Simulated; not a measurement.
# Rh2Pb4, PBE: a self-consistent calculation at fixed positions

Program: an electronic-structure code (development build), plane waves with its own PAW datasets. The cell matches entry 1523056 of the Crystallography Open Database, at 1.006 times its volume per atom.

## Input

Lengths are in Å, energies in eV and positions fractional. Keys for the starting density, mixing and convergence are left out.

```yaml
crystal:
  lattice:
    - [-3.3327428, 3.3327428, 2.9328738]
    - [3.3327428, -3.3327428, 2.9328738]
    - [3.3327428, 3.3327428, -2.9328738]
  atoms:
    - { symbol: Rh, position: [0.25, 0.25, 0.0] }
    - { symbol: Rh, position: [0.75, 0.75, 0.0] }
    - { symbol: Pb, position: [0.658, 0.158, 0.816] }
    - { symbol: Pb, position: [0.158, 0.342, 0.5] }
    - { symbol: Pb, position: [0.342, 0.842, 0.184] }
    - { symbol: Pb, position: [0.842, 0.658, 0.5] }
kpoints:
  mp_grid: { grid: [4, 4, 4], shift: [0.0, 0.0, 0.0] }
magnetization:
  spin_polarized: false
scf:
  occupations: { method: gaussian, width: 0.0131 }
hamiltonian:
  pseudopotentials: { kind: paw }
  xc: pbe
basis:
  ecutwfc: 420
```

## Result

- Free energy: -60431.6070 eV per cell, -10071.9345 eV per atom (its zero depends on the PAW datasets)
- Energy extrapolated to zero smearing: -60431.6069 eV per cell
- Valence electrons: 90
- k-points at the start of the run: 13
- Spin: not polarised

Electrons near each atom are the smooth valence density's integral over a sphere (radii in Å: Rh 1.40, Pb 1.40). The spheres may overlap, only waves up to 11 Å⁻¹ are summed, and the values aren't ionic charges.

| Atom | Electrons |
|---|---|
| Rh 1 | 16.22 |
| Rh 2 | 16.22 |
| Pb 3 | 12.09 |
| Pb 4 | 12.09 |
| Pb 5 | 12.09 |
| Pb 6 | 12.09 |

Long-wave Fourier components of the smooth valence density, as its integral over the cell times exp(-iG·r), in electrons:

| h k l | d, Å | Re | Im |
|---|---|---|---|
| 1 -1 0 | 4.713 | 15.4 | 0.00 |
| 0 0 1 | 4.713 | 15.4 | 0.00 |
| 1 -1 -1 | 3.333 | 10.0 | 0.00 |
| 1 -1 1 | 3.333 | 10.0 | 0.00 |
| 1 1 -1 | 2.933 | 8.12 | 0.00 |
| 0 1 1 | 2.657 | 20.0 | 0.00 |
| 1 -2 0 | 2.657 | -20.0 | 0.00 |
| 2 -1 -1 | 2.657 | -20.0 | 0.00 |
| 0 1 -2 | 2.657 | -20.0 | 0.00 |
| 1 0 1 | 2.657 | -20.0 | 0.00 |
| 1 0 -2 | 2.657 | 20.0 | 0.00 |
| 1 -2 1 | 2.657 | 20.0 | 0.00 |
| 2 -1 0 | 2.657 | 20.0 | 0.00 |
| 0 2 -1 | 2.490 | -25.1 | 0.00 |

This state isn't known to be the ground state.
